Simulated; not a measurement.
# CoSe4Cu2Ge, a composed functional: a self-consistent calculation at fixed positions

Program: an electronic-structure code (development build), plane waves with its own PAW datasets. The cell is disordered. It was generated, and needn't be a real material.

## Input

Lengths are in Å, energies in eV and positions fractional. Keys for the starting density, mixing and convergence are left out.

```yaml
crystal:
  lattice:
    - [5.506174, 0.163329, 0.109381]
    - [0.10962, 5.851504, 0.401809]
    - [0.166481, 0.06578, 5.41209]
  atoms:
    - { symbol: Co, position: [0.324781, 0.1321, 0.626576] }
    - { symbol: Se, position: [0.354835, 0.71123, 0.861563] }
    - { symbol: Se, position: [0.038876, 0.203265, 0.209404] }
    - { symbol: Se, position: [0.532774, 0.629626, 0.316548] }
    - { symbol: Se, position: [0.928578, 0.779785, 0.084446] }
    - { symbol: Cu, position: [0.712167, 0.395299, 0.748128] }
    - { symbol: Cu, position: [0.544273, 0.10207, 0.147215] }
    - { symbol: Ge, position: [0.098938, 0.554958, 0.502203] }
kpoints:
  mp_grid: { grid: [4, 3, 4], shift: [0.5, 0.5, 0.5] }
magnetization:
  spin_polarized: false
scf:
  occupations: { method: cold, width: 0.0851 }
  lower_state_search: "off"
hamiltonian:
  pseudopotentials: { kind: paw }
  xc: { exchange: slater, correlation: lda }
basis:
  ecutwfc: 420
```

## Result

- Free energy: -43917.1068 eV per cell, -5489.6384 eV per atom (its zero depends on the PAW datasets)
- Energy extrapolated to zero smearing: -43917.1081 eV per cell
- Valence electrons: 133
- k-points at the start of the run: 24
- Spin: not polarised

Electrons near each atom are the smooth valence density's integral over a sphere (radii in Å: Co 1.39, Se 1.40, Cu 1.40, Ge 1.40). The spheres may overlap, only waves up to 11 Å⁻¹ are summed, and the values aren't ionic charges.

| Atom | Electrons |
|---|---|
| Co 1 | 16.01 |
| Se 2 | 14.89 |
| Se 3 | 14.74 |
| Se 4 | 14.90 |
| Se 5 | 14.86 |
| Cu 6 | 18.16 |
| Cu 7 | 18.10 |
| Ge 8 | 12.78 |

Long-wave Fourier components of the smooth valence density, as its integral over the cell times exp(-iG·r), in electrons:

| h k l | d, Å | Re | Im |
|---|---|---|---|
| 0 1 0 | 5.841 | -7.40 | -4.08 |
| 1 0 0 | 5.497 | -13.9 | -4.66 |
| 0 0 1 | 5.391 | 6.15 | -8.02 |
| 0 1 1 | 4.127 | 19.4 | -5.94 |
| 1 1 0 | 4.097 | -1.61 | -8.27 |
| 1 0 1 | 3.943 | 5.75 | 6.10 |
| 1 -1 0 | 3.915 | -10.8 | -12.9 |
| 0 1 -1 | 3.815 | 12.6 | 24.8 |
| 1 0 -1 | 3.761 | -7.36 | 21.6 |
| 1 1 1 | 3.414 | 21.6 | 22.9 |
| 1 -1 -1 | 3.197 | -24.9 | 15.0 |
| 1 -1 1 | 3.139 | 18.7 | -13.9 |
| 1 1 -1 | 3.129 | 0.11 | -4.19 |
| 0 2 0 | 2.920 | -14.8 | -35.8 |

This state isn't known to be the ground state.
